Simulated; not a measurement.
# Sr2InTaO6, a composed functional: a self-consistent calculation at fixed positions

Program: an electronic-structure code (development build), plane waves with its own PAW datasets. The cell matches entry 1544361 of the Crystallography Open Database, at 1.046 times its volume per atom.

## Input

Lengths are in Å, energies in eV and positions fractional. Keys for the starting density, mixing and convergence are left out.

```yaml
crystal:
  lattice:
    - [-2.93247099, 2.93247099, 4.1578737]
    - [2.93247099, -2.93247099, 4.1578737]
    - [2.93247099, 2.93247099, -4.1578737]
  atoms:
    - { symbol: Sr, position: [0.75, 0.25, 0.5] }
    - { symbol: Sr, position: [0.25, 0.75, 0.5] }
    - { symbol: In, position: [0.0, 0.0, 0.0] }
    - { symbol: Ta, position: [0.5, 0.5, 0.0] }
    - { symbol: O, position: [0.2641, 0.2641, 0.0] }
    - { symbol: O, position: [0.7359, 0.7359, 0.0] }
    - { symbol: O, position: [0.28, 0.2229, 0.5029] }
    - { symbol: O, position: [0.2229, 0.72, 0.9429] }
    - { symbol: O, position: [0.72, 0.7771, 0.4971] }
    - { symbol: O, position: [0.7771, 0.28, 0.0571] }
kpoints:
  mp_grid: { grid: [4, 4, 4], shift: [0.5, 0.5, 0.5] }
magnetization:
  spin_polarized: false
scf:
  occupations: { method: gaussian, width: 0.1043 }
  lower_state_search: "off"
hamiltonian:
  pseudopotentials: { kind: paw }
  xc: { exchange: { pbe: 0.48, rpw86: 0.52 }, correlation: pbesol }
basis:
  ecutwfc: 420
```

## Result

- Free energy: -26200.5268 eV per cell, -2620.0527 eV per atom (its zero depends on the PAW datasets)
- Energy extrapolated to zero smearing: -26200.5268 eV per cell
- Valence electrons: 82
- k-points at the start of the run: 12
- Spin: not polarised

Electrons near each atom are the smooth valence density's integral over a sphere (radii in Å: Sr 1.40, In 1.40, Ta 1.40, O 0.95). The spheres may overlap, only waves up to 11 Å⁻¹ are summed, and the values aren't ionic charges.

| Atom | Electrons |
|---|---|
| Sr 1 | 7.97 |
| Sr 2 | 7.97 |
| In 3 | 11.80 |
| Ta 4 | 11.60 |
| O 5 | 5.73 |
| O 6 | 5.73 |
| O 7 | 5.71 |
| O 8 | 5.71 |
| O 9 | 5.71 |
| O 10 | 5.71 |

Long-wave Fourier components of the smooth valence density, as the integral over the cell of the density times exp(-iG·r), in electrons:

| h k l | d, Å | Re | Im |
|---|---|---|---|
| 0 1 -1 | 4.793 | -0.50 | 0.00 |
| 0 1 0 | 4.793 | -0.50 | 0.00 |
| 1 0 0 | 4.793 | -0.50 | 0.00 |
| 1 0 -1 | 4.793 | -0.50 | 0.00 |
| 1 1 -1 | 4.158 | 16.1 | 0.00 |
| 1 -1 0 | 4.147 | 15.2 | 0.00 |
| 0 0 1 | 4.147 | 15.2 | 0.00 |
| 0 2 -1 | 2.936 | 13.2 | 0.00 |
| 1 1 -2 | 2.936 | 13.2 | 0.00 |
| 1 1 0 | 2.936 | 13.2 | 0.00 |
| 2 0 -1 | 2.936 | 13.2 | 0.00 |
| 1 -1 1 | 2.933 | 14.8 | 0.00 |
| 1 -1 -1 | 2.933 | 14.8 | 0.00 |
| 1 2 -2 | 2.506 | 3.27 | 0.00 |

This state isn't known to be the ground state.
